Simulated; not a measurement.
# CrF3Tl, PBE +U: a self-consistent calculation at fixed positions

Program: an electronic-structure code (development build), plane waves with its own PAW datasets. The cell is a known structure type with other elements put in, at an estimated volume. It was generated, and needn't be a real material.

## Input

Lengths are in Å, energies in eV and positions fractional. Keys for the starting density, mixing and convergence are left out.

```yaml
crystal:
  lattice:
    - [4.19629065, 0.0, 0.0]
    - [0.0, 4.19629065, 0.0]
    - [0.0, 0.0, 4.19629065]
  atoms:
    - { symbol: Cr, position: [0.0, 0.0, 0.0], spin: 4.0 }
    - { symbol: F, position: [0.5, 0.0, 0.0] }
    - { symbol: F, position: [0.0, 0.5, 0.0] }
    - { symbol: F, position: [0.0, 0.0, 0.5] }
    - { symbol: Tl, position: [0.5, 0.5, 0.5] }
kpoints:
  mp_grid: { grid: [4, 4, 4], shift: [0.5, 0.5, 0.5] }
magnetization:
  spin_polarized: true
scf:
  occupations: { method: fermi_dirac, width: 0.0292 }
hamiltonian:
  pseudopotentials: { kind: paw }
  xc: pbe
  hubbard:
    projectors: all-electron-ortho-atomic
    sites: [{ species: Cr, l: d, u_eff: 2.2 }]
basis:
  ecutwfc: 420
```

## Result

- Free energy: -17248.0047 eV per cell, -3449.6009 eV per atom (its zero depends on the PAW datasets)
- Energy extrapolated to zero smearing: -17248.0041 eV per cell
- Valence electrons: 48
- k-points at the start of the run: 4
- Spin: collinear
- Total spin moment of the cell: about 4.0 μB

Electrons near each atom are the smooth valence density's integral over a sphere (radii in Å: Cr 1.40, F 0.96, Tl 1.40). The spheres may overlap, only waves up to 11 Å⁻¹ are summed, and the values aren't ionic charges. The spin moments are the program's own, from other spheres that don't overlap.

| Atom | Electrons | Spin moment, μB |
|---|---|---|
| Cr 1 | 13.24 | 3.27 |
| F 2 | 6.71 | 0.01 |
| F 3 | 6.71 | 0.01 |
| F 4 | 6.71 | 0.01 |
| Tl 5 | 11.12 | 0.00 |

Eigenvalues of the Hubbard occupation matrices (spin up; spin down):

- Cr 1 3d: 0.60 0.60 0.99 0.99 0.99; 0.04 0.04 0.04 0.09 0.09

Long-wave Fourier components of the smooth valence density, as its integral over the cell times exp(-iG·r), in electrons:

| h k l | d, Å | Re | Im |
|---|---|---|---|
| 0 0 1 | 4.196 | 8.18 | 0.00 |
| 0 1 0 | 4.196 | 8.18 | 0.00 |
| 1 0 0 | 4.196 | 8.18 | 0.00 |
| 0 1 1 | 2.967 | 10.7 | 0.00 |
| 0 1 -1 | 2.967 | 10.7 | 0.00 |
| 1 0 1 | 2.967 | 10.7 | 0.00 |
| 1 0 -1 | 2.967 | 10.7 | 0.00 |
| 1 1 0 | 2.967 | 10.7 | 0.00 |
| 1 -1 0 | 2.967 | 10.7 | 0.00 |
| 1 1 1 | 2.423 | -11.6 | 0.00 |
| 1 1 -1 | 2.423 | -11.6 | 0.00 |
| 1 -1 1 | 2.423 | -11.6 | 0.00 |
| 1 -1 -1 | 2.423 | -11.6 | 0.00 |
| 0 0 2 | 2.098 | 23.9 | 0.00 |

This state isn't known to be the ground state.
